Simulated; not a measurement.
# WSn2, a composed functional: a self-consistent calculation at fixed positions

Program: an electronic-structure code (development build), plane waves with its own PAW datasets. The cell is a known structure type with other elements put in, then strained and with its atoms displaced. It was generated, and needn't be a real material.

## Input

Lengths are in Å, energies in eV and positions fractional. Keys for the starting density, mixing and convergence are left out.

```yaml
crystal:
  lattice:
    - [-0.014118, 3.614771, 0.028562]
    - [3.590092, -0.014118, 0.021839]
    - [1.758649, 1.761958, -4.762972]
  atoms:
    - { symbol: W, position: [0.96482, 0.979404, 0.030598] }
    - { symbol: Sn, position: [0.343709, 0.353927, 0.355271] }
    - { symbol: Sn, position: [0.633768, 0.644912, 0.658761] }
kpoints:
  mp_grid: { grid: [5, 5, 4], shift: [0.0, 0.5, 0.0] }
magnetization:
  spin_polarized: false
scf:
  occupations: { method: gaussian, width: 0.0141 }
  lower_state_search: "off"
hamiltonian:
  pseudopotentials: { kind: paw }
  xc: { exchange: { slater: 0.16, pbe: 0.84 }, correlation: pbe }
basis:
  ecutwfc: 420
```

## Result

- Free energy: -22312.1767 eV per cell, -7437.3922 eV per atom (its zero depends on the PAW datasets)
- Energy extrapolated to zero smearing: -22312.1766 eV per cell
- Valence electrons: 42
- k-points at the start of the run: 51
- Spin: not polarised

Electrons near each atom are the smooth valence density's integral over a sphere (radii in Å: W 1.40, Sn 1.40). The spheres may overlap, only waves up to 11 Å⁻¹ are summed, and the values aren't ionic charges.

| Atom | Electrons |
|---|---|
| W 1 | 12.14 |
| Sn 2 | 12.44 |
| Sn 3 | 12.38 |

Long-wave Fourier components of the smooth valence density, as its integral over the cell times exp(-iG·r), in electrons:

| h k l | d, Å | Re | Im |
|---|---|---|---|
| 0 0 1 | 4.787 | -2.20 | -1.50 |
| 1 0 0 | 3.399 | -2.89 | 1.06 |
| 0 1 0 | 3.375 | -2.74 | 1.04 |
| 1 0 1 | 3.364 | 3.05 | 0.10 |
| 0 1 1 | 3.348 | 2.96 | -0.30 |
| 1 -1 0 | 2.557 | 19.8 | 1.48 |
| 1 1 1 | 2.537 | 18.7 | 1.32 |
| 1 0 -1 | 2.412 | 17.9 | 3.68 |
| 0 1 -1 | 2.400 | 18.1 | 2.33 |
| 0 0 2 | 2.394 | 0.60 | -1.61 |
| 1 0 2 | 2.374 | 17.3 | -1.08 |
| 0 1 2 | 2.371 | 17.2 | -2.36 |
| 1 1 0 | 2.260 | 1.47 | 1.45 |
| 1 -1 -1 | 2.258 | -2.36 | 0.59 |

This state isn't known to be the ground state.
